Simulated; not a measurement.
# Os2Au4, LDA: a self-consistent calculation at fixed positions

Program: an electronic-structure code (development build), plane waves with its own PAW datasets. The cell is a known structure type with other elements put in, at an estimated volume. It was generated, and needn't be a real material.

## Input

Lengths are in Å, energies in eV and positions fractional. Keys for the starting density, mixing and convergence are left out.

```yaml
crystal:
  lattice:
    - [4.86327447, 0.0, 0.0]
    - [0.0, 4.86327447, 0.0]
    - [0.0, 0.0, 4.86327447]
  atoms:
    - { symbol: Os, position: [0.0, 0.0, 0.0], spin: 2, spin_axis: [-0.32696, -0.92301, 0.20288] }
    - { symbol: Os, position: [0.5, 0.5, 0.5], spin: 2, spin_axis: [-0.62824, -0.39483, 0.6704] }
    - { symbol: Au, position: [0.25, 0.25, 0.25] }
    - { symbol: Au, position: [0.75, 0.75, 0.25] }
    - { symbol: Au, position: [0.25, 0.75, 0.75] }
    - { symbol: Au, position: [0.75, 0.25, 0.75] }
kpoints:
  mp_grid: { grid: [4, 4, 4], shift: [0.5, 0.5, 0.5] }
magnetization:
  noncollinear: true
  spin_orbit: false
scf:
  occupations: { method: gaussian, width: 0.0501 }
hamiltonian:
  pseudopotentials: { kind: paw }
  xc: lda
basis:
  ecutwfc: 420
```

## Result

- Free energy: -73673.5670 eV per cell, -12278.9278 eV per atom (its zero depends on the PAW datasets)
- Energy extrapolated to zero smearing: -73673.5670 eV per cell
- Valence electrons: 108
- k-points at the start of the run: 4
- Spin: spinor wavefunctions, with every site's spin moment under 0.01 μB

Electrons near each atom are the smooth valence density's integral over a sphere (radii in Å: Os 1.40, Au 1.40). The spheres may overlap, only waves up to 11 Å⁻¹ are summed, and the values aren't ionic charges.

| Atom | Electrons |
|---|---|
| Os 1 | 16.95 |
| Os 2 | 16.95 |
| Au 3 | 18.86 |
| Au 4 | 18.86 |
| Au 5 | 18.86 |
| Au 6 | 18.86 |

Long-wave Fourier components of the smooth valence density, as its integral over the cell times exp(-iG·r), in electrons:

| h k l | d, Å | Re | Im |
|---|---|---|---|
| 0 1 1 | 3.439 | 20.5 | 0.00 |
| 0 1 -1 | 3.439 | 20.5 | 0.00 |
| 1 0 1 | 3.439 | 20.5 | 0.00 |
| 1 0 -1 | 3.439 | 20.5 | 0.00 |
| 1 1 0 | 3.439 | 20.5 | 0.00 |
| 1 -1 0 | 3.439 | 20.5 | 0.00 |
| 1 1 1 | 2.808 | 0.00 | 43.9 |
| 1 1 -1 | 2.808 | 0.00 | -43.9 |
| 1 -1 1 | 2.808 | 0.00 | -43.9 |
| 1 -1 -1 | 2.808 | 0.00 | 43.9 |
| 0 0 2 | 2.432 | -23.0 | 0.00 |
| 0 2 0 | 2.432 | -23.0 | 0.00 |
| 2 0 0 | 2.432 | -23.0 | 0.00 |
| 1 1 2 | 1.985 | 10.3 | 0.00 |

This state isn't known to be the ground state.
